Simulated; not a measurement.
# Bi4Co4O12, PBE +U: a self-consistent calculation at fixed positions

Program: an electronic-structure code (development build), plane waves with its own PAW datasets. The cell is a known structure type with other elements put in, at an estimated volume. It was generated, and needn't be a real material.

## Input

Lengths are in Å, energies in eV and positions fractional. Keys for the starting density, mixing and convergence are left out.

```yaml
crystal:
  lattice:
    - [2.81335108, 1.62429609, 4.66298856]
    - [-2.81335108, 4.87287817, 0.0]
    - [8.44005323, -1.62429609, -4.66298856]
  atoms:
    - { symbol: Bi, position: [0.0, 0.0, 0.0], spin: 0.0 }
    - { symbol: Bi, position: [0.5, 0.0, 0.5], spin: 0.0 }
    - { symbol: Bi, position: [0.0, 0.5, 0.5], spin: 0.0 }
    - { symbol: Bi, position: [0.5, 0.5, 0.0], spin: 0.0 }
    - { symbol: Co, position: [0.44218, 0.77891, 0.77891], spin: 3.0 }
    - { symbol: Co, position: [0.94218, 0.77891, 0.27891], spin: 3.0 }
    - { symbol: Co, position: [0.44218, 0.27891, 0.27891], spin: -3.0 }
    - { symbol: Co, position: [0.94218, 0.27891, 0.77891], spin: -3.0 }
    - { symbol: O, position: [0.12766, 0.06511, 0.27064], spin: 0.0 }
    - { symbol: O, position: [0.62766, 0.06511, 0.77064], spin: 0.0 }
    - { symbol: O, position: [0.395955, 0.47617, 0.538935], spin: 0.0 }
    - { symbol: O, position: [0.895955, 0.47617, 0.038935], spin: 0.0 }
    - { symbol: O, position: [0.190425, 0.6017, 0.333405], spin: 0.0 }
    - { symbol: O, position: [0.690425, 0.6017, 0.833405], spin: 0.0 }
    - { symbol: O, position: [0.395955, 0.1017, 0.038935], spin: 0.0 }
    - { symbol: O, position: [0.895955, 0.1017, 0.538935], spin: 0.0 }
    - { symbol: O, position: [0.190425, 0.56511, 0.833405], spin: 0.0 }
    - { symbol: O, position: [0.690425, 0.56511, 0.333405], spin: 0.0 }
    - { symbol: O, position: [0.12766, 0.97617, 0.77064], spin: 0.0 }
    - { symbol: O, position: [0.62766, 0.97617, 0.27064], spin: 0.0 }
kpoints:
  mp_grid: { grid: [3, 4, 3], shift: [0.0, 0.5, 0.0] }
magnetization:
  spin_polarized: true
scf:
  occupations: { method: fermi_dirac }
hamiltonian:
  pseudopotentials: { kind: paw }
  xc: pbe
  hubbard:
    projectors: all-electron-ortho-atomic
    sites: [{ species: Co, l: d, u_eff: 2.22 }]
basis:
  ecutwfc: 420
```

## Result

- Free energy: -76885.3494 eV per cell, -3844.2675 eV per atom (its zero depends on the PAW datasets)
- Energy extrapolated to zero smearing: -76885.3263 eV per cell
- Valence electrons: 200
- k-points at the start of the run: 18
- Spin: collinear
- Total spin moment of the cell: about 0.0 μB

Electrons near each atom are the smooth valence density's integral over a sphere (radii in Å: Bi 1.40, Co 1.39, O 0.95). The spheres may overlap, only waves up to 11 Å⁻¹ are summed, and the values aren't ionic charges. The spin moments are the program's own, from other spheres that don't overlap.

| Atom | Electrons | Spin moment, μB |
|---|---|---|
| Bi 1 | 12.61 | 0.00 |
| Bi 2 | 12.61 | 0.00 |
| Bi 3 | 12.61 | 0.00 |
| Bi 4 | 12.61 | 0.00 |
| Co 5 | 16.68 | 2.71 |
| Co 6 | 16.68 | 2.71 |
| Co 7 | 16.68 | -2.71 |
| Co 8 | 16.68 | -2.71 |
| O 9 | 5.63 | 0.09 |
| O 10 | 5.63 | 0.09 |
| O 11 | 5.63 | 0.09 |
| O 12 | 5.63 | 0.09 |
| O 13 | 5.63 | 0.10 |
| O 14 | 5.63 | 0.10 |
| O 15 | 5.63 | -0.09 |
| O 16 | 5.63 | -0.09 |
| O 17 | 5.63 | -0.10 |
| O 18 | 5.63 | -0.10 |
| O 19 | 5.63 | -0.08 |
| O 20 | 5.63 | -0.08 |

Long-wave Fourier components of the smooth valence density, as the integral over the cell of the density times exp(-iG·r), in electrons:

| h k l | d, Å | Re | Im |
|---|---|---|---|
| 1 1 -1 | 3.998 | -24.1 | -33.0 |
| 1 -1 1 | 3.998 | -24.1 | -33.1 |
| 0 0 2 | 3.998 | -24.1 | 33.1 |
| 1 -1 -1 | 2.841 | 56.6 | 19.7 |
| 2 0 0 | 2.841 | 56.6 | 19.7 |
| 1 1 -3 | 2.841 | 56.6 | 19.7 |
| 0 2 -2 | 2.813 | 58.0 | 0.00 |
| 1 1 1 | 2.813 | 58.0 | 0.00 |
| 1 -1 3 | 2.813 | 58.0 | 0.00 |
| 1 2 -3 | 2.409 | -17.3 | 13.7 |
| 2 1 0 | 2.409 | 17.4 | -13.7 |
| 1 -2 1 | 2.409 | 17.3 | -13.7 |
| 0 1 2 | 2.409 | -17.3 | -13.7 |
| 2 -1 2 | 2.409 | -17.4 | 13.7 |

This state isn't known to be the ground state.
